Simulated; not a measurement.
# CrClO2, CAM-B3LYP: a self-consistent calculation at fixed positions

Program: an electronic-structure code (development build), plane waves with its own PAW datasets. The cell is a known structure type with other elements put in, then strained and with its atoms displaced. It was generated, and needn't be a real material.

## Input

Lengths are in Å, energies in eV and positions fractional. Keys for the starting density, mixing and convergence are left out.

```yaml
crystal:
  lattice:
    - [1.558015, 2.661883, -0.045149]
    - [-1.557175, 2.661398, 0.026683]
    - [-0.12915, -1.793554, 5.619653]
  atoms:
    - { symbol: Cr, position: [0.485441, 0.506108, 0.501603], spin: 3.0 }
    - { symbol: Cl, position: [0.997578, 0.997007, 0.998308], spin: 0.0 }
    - { symbol: O, position: [0.215838, 0.224341, 0.642092], spin: 0.0 }
    - { symbol: O, position: [0.797777, 0.775675, 0.336408], spin: 0.0 }
kpoints:
  mp_grid: { grid: [7, 7, 3], shift: [0, 0, 0] }
magnetization:
  spin_polarized: true
scf:
  occupations: { method: fermi_dirac }
hamiltonian:
  pseudopotentials: { kind: paw }
  xc: cam_b3lyp
basis:
  ecutwfc: 420
```

## Result

- Free energy: -5603.7873 eV per cell, -1400.9468 eV per atom (its zero depends on the PAW datasets)
- Energy extrapolated to zero smearing: -5603.7873 eV per cell
- Valence electrons: 33
- k-points at the start of the run: 74
- Spin: collinear
- Total spin moment of the cell: about 1.0 μB

Electrons near each atom are the smooth valence density's integral over a sphere (radii in Å: Cr 1.40, Cl 1.28, O 0.95). The spheres may overlap, only waves up to 11 Å⁻¹ are summed, and the values aren't ionic charges. The spin moments are the program's own, from other spheres that don't overlap.

| Atom | Electrons | Spin moment, μB |
|---|---|---|
| Cr 1 | 14.08 | 2.29 |
| Cl 2 | 5.95 | -0.86 |
| O 3 | 5.66 | -0.55 |
| O 4 | 5.72 | -0.23 |

Long-wave Fourier components of the smooth valence density, as its integral over the cell times exp(-iG·r), in electrons:

| h k l | d, Å | Re | Im |
|---|---|---|---|
| 0 0 1 | 5.609 | -12.7 | -0.32 |
| 0 0 2 | 2.804 | 9.15 | -0.45 |
| 0 1 0 | 2.668 | -4.44 | 0.47 |
| 1 0 0 | 2.636 | -3.55 | -0.72 |
| 1 1 -1 | 2.632 | -4.03 | -0.74 |
| 1 0 -1 | 2.592 | 3.55 | 1.67 |
| 0 1 -1 | 2.533 | 3.63 | 0.23 |
| 1 1 0 | 2.533 | 3.53 | 0.89 |
| 0 1 1 | 2.303 | 14.6 | 0.02 |
| 1 1 -2 | 2.256 | 14.4 | -0.26 |
| 1 0 1 | 2.221 | 13.6 | 0.73 |
| 1 0 -2 | 2.146 | 0.14 | -1.85 |
| 1 1 1 | 2.081 | 0.09 | -0.08 |
| 0 1 -2 | 2.064 | 0.22 | -0.67 |

This state isn't known to be the ground state. A hybrid can settle in a wrong state on a partly filled d or f shell, so these values are doubtful.
